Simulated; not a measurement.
# Cs2NaVCl6, r2SCAN: a self-consistent calculation at fixed positions

Program: an electronic-structure code (development build), plane waves with its own PAW datasets. The cell is a slab in vacuum. It was generated, and needn't be a real material.

## Input

Lengths are in Å, energies in eV and positions fractional. Keys for the starting density, mixing and convergence are left out.

```yaml
crystal:
  lattice:
    - [7.191679, 0.0, 0.0]
    - [-3.370758, 6.213866, 0.0]
    - [0.0, 0.0, 13.98317]
  atoms:
    - { symbol: Cs, position: [0.292266, 0.690469, 0.071838], spin: 0.0 }
    - { symbol: Cs, position: [0.95761, 0.064051, 0.28937], spin: 0.0 }
    - { symbol: Na, position: [0.607029, 0.372501, 0.172815], spin: 0.0 }
    - { symbol: V, position: [0.195731, 0.738837, 0.371773], spin: 2.0 }
    - { symbol: Cl, position: [0.919142, 0.563991, 0.26893], spin: 0.0 }
    - { symbol: Cl, position: [0.804199, 0.736257, 0.037032], spin: 0.0 }
    - { symbol: Cl, position: [0.248616, 0.170249, 0.047719], spin: 0.0 }
    - { symbol: Cl, position: [0.353712, 0.976187, 0.257464], spin: 0.0 }
    - { symbol: Cl, position: [0.393364, 0.570565, 0.286684], spin: 0.0 }
    - { symbol: Cl, position: [0.776188, 0.186394, 0.060885], spin: 0.0 }
kpoints:
  mp_grid: { grid: [3, 3, 1], shift: [0.0, 0.0, 0.0] }
magnetization:
  spin_polarized: true
scf:
  occupations: { method: fermi_dirac }
hamiltonian:
  pseudopotentials: { kind: paw }
  xc: r2scan
basis:
  ecutwfc: 500
```

## Result

- Free energy: -22291.7303 eV per cell, -2229.1730 eV per atom (its zero depends on the PAW datasets)
- Energy extrapolated to zero smearing: -22291.6946 eV per cell
- Valence electrons: 82
- k-points at the start of the run: 5
- Spin: collinear
- Total spin moment of the cell: about 2.0 μB

Electrons near each atom are the smooth valence density's integral over a sphere (radii in Å: Cs 1.40, Na 1.40, V 1.40, Cl 1.28). The spheres may overlap, only waves up to 11 Å⁻¹ are summed, and the values aren't ionic charges. The spin moments are the program's own, from other spheres that don't overlap.

| Atom | Electrons | Spin moment, μB |
|---|---|---|
| Cs 1 | 6.69 | 0.00 |
| Cs 2 | 6.68 | 0.00 |
| Na 3 | 8.33 | 0.00 |
| V 4 | 12.01 | 2.26 |
| Cl 5 | 6.30 | 0.00 |
| Cl 6 | 6.06 | -0.38 |
| Cl 7 | 6.09 | -0.30 |
| Cl 8 | 6.33 | 0.00 |
| Cl 9 | 6.22 | -0.02 |
| Cl 10 | 6.11 | -0.24 |

Long-wave Fourier components of the smooth valence density, as the integral over the cell of the density times exp(-iG·r), in electrons:

| h k l | d, Å | Re | Im |
|---|---|---|---|
| 0 0 1 | 13.983 | 18.2 | -55.0 |
| 0 0 2 | 6.992 | -9.68 | -3.25 |
| 1 0 0 | 6.322 | 1.99 | -10.2 |
| 0 1 0 | 6.214 | -3.11 | 9.89 |
| 1 -1 0 | 6.126 | -9.70 | -8.69 |
| 1 0 1 | 5.760 | -12.8 | 9.33 |
| 1 0 -1 | 5.760 | 3.11 | 9.73 |
| 0 1 1 | 5.678 | 7.01 | -5.50 |
| 0 1 -1 | 5.678 | -6.02 | -13.6 |
| 1 -1 1 | 5.611 | 0.06 | 6.97 |
| 1 -1 -1 | 5.611 | 14.9 | -10.6 |
| 1 0 2 | 4.689 | 15.3 | 11.4 |
| 1 0 -2 | 4.689 | -10.7 | -7.52 |
| 0 0 3 | 4.661 | 21.1 | -5.40 |

This state isn't known to be the ground state.
